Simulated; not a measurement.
# Ba4Bi4Zn2, a composed functional: a self-consistent calculation at fixed positions

Program: an electronic-structure code (development build), plane waves with its own PAW datasets. The cell is a slab in vacuum. It was generated, and needn't be a real material.

## Input

Lengths are in Å, energies in eV and positions fractional. Keys for the starting density, mixing and convergence are left out.

```yaml
crystal:
  lattice:
    - [8.803459, 0.0, 0.0]
    - [2.912183, -8.307477, 0.0]
    - [0.0, 0.0, 19.97229565]
  atoms:
    - { symbol: Ba, position: [0.278663, 0.456266, 0.56935767] }
    - { symbol: Ba, position: [0.254205, 0.036092, 0.42558953] }
    - { symbol: Ba, position: [0.736599, 0.003384, 0.54600061] }
    - { symbol: Ba, position: [0.771497, 0.49642, 0.43920512] }
    - { symbol: Bi, position: [0.003815, 0.220335, 0.57441047] }
    - { symbol: Bi, position: [0.49957, 0.280258, 0.42717318] }
    - { symbol: Bi, position: [0.47666, 0.739093, 0.54379783] }
    - { symbol: Bi, position: [0.016776, 0.747433, 0.44059331] }
    - { symbol: Zn, position: [0.146251, 0.863293, 0.54862774] }
    - { symbol: Zn, position: [0.391583, 0.632615, 0.42784586] }
kpoints:
  mp_grid: { grid: [2, 2, 1], shift: [0.0, 0.0, 0.0] }
magnetization:
  spin_polarized: false
scf:
  occupations: { method: fermi_dirac }
  lower_state_search: "off"
hamiltonian:
  pseudopotentials: { kind: paw }
  xc: { exchange: slater, correlation: vwn5 }
efield:
  axis: 3
  dipole_correction: true
basis:
  ecutwfc: 420
```

## Result

- Free energy: -77962.8110 eV per cell, -7796.2811 eV per atom (its zero depends on the PAW datasets)
- Energy extrapolated to zero smearing: -77962.7020 eV per cell
- Valence electrons: 124
- k-points at the start of the run: 4
- Spin: not polarised

Electrons near each atom are the smooth valence density's integral over a sphere (radii in Å: Ba 1.40, Bi 1.40, Zn 1.40). The spheres may overlap, only waves up to 11 Å⁻¹ are summed, and the values aren't ionic charges.

| Atom | Electrons |
|---|---|
| Ba 1 | 7.33 |
| Ba 2 | 7.34 |
| Ba 3 | 7.34 |
| Ba 4 | 7.35 |
| Bi 5 | 12.87 |
| Bi 6 | 12.92 |
| Bi 7 | 12.98 |
| Bi 8 | 12.91 |
| Zn 9 | 11.14 |
| Zn 10 | 11.11 |

Long-wave Fourier components of the smooth valence density, as its integral over the cell times exp(-iG·r), in electrons:

| h k l | d, Å | Re | Im |
|---|---|---|---|
| 0 0 1 | 19.972 | -112 | -4.00 |
| 0 0 2 | 9.986 | 80.9 | 6.17 |
| 1 0 0 | 8.308 | -3.13 | -19.9 |
| 0 1 0 | 8.307 | -1.30 | 12.8 |
| 1 0 1 | 7.671 | 3.02 | 26.3 |
| 1 0 -1 | 7.671 | 2.75 | 9.14 |
| 0 1 1 | 7.670 | 3.31 | -7.16 |
| 0 1 -1 | 7.670 | -1.91 | -19.5 |
| 1 1 0 | 7.181 | 26.9 | -1.89 |
| 1 1 1 | 6.758 | -16.3 | 1.19 |
| 1 1 -1 | 6.758 | -33.0 | 2.27 |
| 0 0 3 | 6.657 | -40.2 | -5.48 |
| 1 0 2 | 6.387 | -2.75 | -25.9 |
| 1 0 -2 | 6.387 | -1.71 | 2.29 |

This state isn't known to be the ground state.
